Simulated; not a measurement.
# CeN2, a composed functional: a self-consistent calculation at fixed positions

Program: an electronic-structure code (development build), plane waves with its own PAW datasets. The cell is a crystal's, with a point defect. It was generated, and needn't be a real material.

## Input

Lengths are in Å, energies in eV and positions fractional. Keys for the starting density, mixing and convergence are left out.

```yaml
crystal:
  lattice:
    - [-2.40637, 4.858524, 2.491739]
    - [2.397546, 0.020182, 2.442552]
    - [2.379638, 2.396851, 0.03809]
  atoms:
    - { symbol: Ce, position: [0.501362, 0.439633, 0.006688], spin: 1.0 }
    - { symbol: "N", position: [0.25209, 0.757269, 0.507562], spin: 0.0 }
    - { symbol: "N", position: [0.763485, 0.238848, 0.493263], spin: 0.0 }
kpoints:
  mp_grid: { grid: [3, 6, 7], shift: [0, 0, 0] }
magnetization:
  spin_polarized: true
scf:
  occupations: { method: cold, width: 0.0196 }
hamiltonian:
  pseudopotentials: { kind: paw }
  xc:
    exchange: pbe
    correlation: pbe
    exx: { coeff: 0.453, omega: 0.274 }
basis:
  ecutwfc: 420
```

## Result

- Free energy: -7346.0941 eV per cell, -2448.6980 eV per atom (its zero depends on the PAW datasets)
- Energy extrapolated to zero smearing: -7346.0941 eV per cell
- Valence electrons: 22
- k-points at the start of the run: 64
- Spin: collinear
- Total spin moment of the cell: about 2.0 μB

Electrons near each atom are the smooth valence density's integral over a sphere (radii in Å: Ce 1.40, N 1.02). The spheres may overlap, only waves up to 11 Å⁻¹ are summed, and the values aren't ionic charges. The spin moments are the program's own, from other spheres that don't overlap.

| Atom | Electrons | Spin moment, μB |
|---|---|---|
| Ce 1 | 9.32 | 0.00 |
| N 2 | 4.59 | 0.86 |
| N 3 | 4.54 | 0.96 |

Long-wave Fourier components of the smooth valence density, as its integral over the cell times exp(-iG·r), in electrons:

| h k l | d, Å | Re | Im |
|---|---|---|---|
| 1 0 0 | 5.623 | -8.26 | 0.06 |
| 0 1 0 | 2.915 | -3.36 | -1.44 |
| 0 1 1 | 2.894 | -4.43 | -1.25 |
| 1 0 1 | 2.876 | -3.97 | 0.22 |
| 2 0 0 | 2.812 | -2.42 | 0.57 |
| 1 1 1 | 2.804 | -2.68 | 1.60 |
| 1 -1 0 | 2.774 | -2.76 | -1.16 |
| 0 0 1 | 2.747 | -2.52 | -0.14 |
| 1 1 0 | 2.435 | 8.14 | 0.71 |
| 2 0 1 | 2.407 | 7.86 | -0.68 |
| 1 -1 -1 | 2.391 | 7.92 | -1.16 |
| 2 1 1 | 2.247 | -1.75 | -0.58 |
| 2 -1 0 | 2.206 | -2.34 | 0.71 |
| 1 0 -1 | 2.196 | -2.15 | -0.03 |

This state isn't known to be the ground state. An open f shell has many self-consistent states, and a run often ends in a higher one.
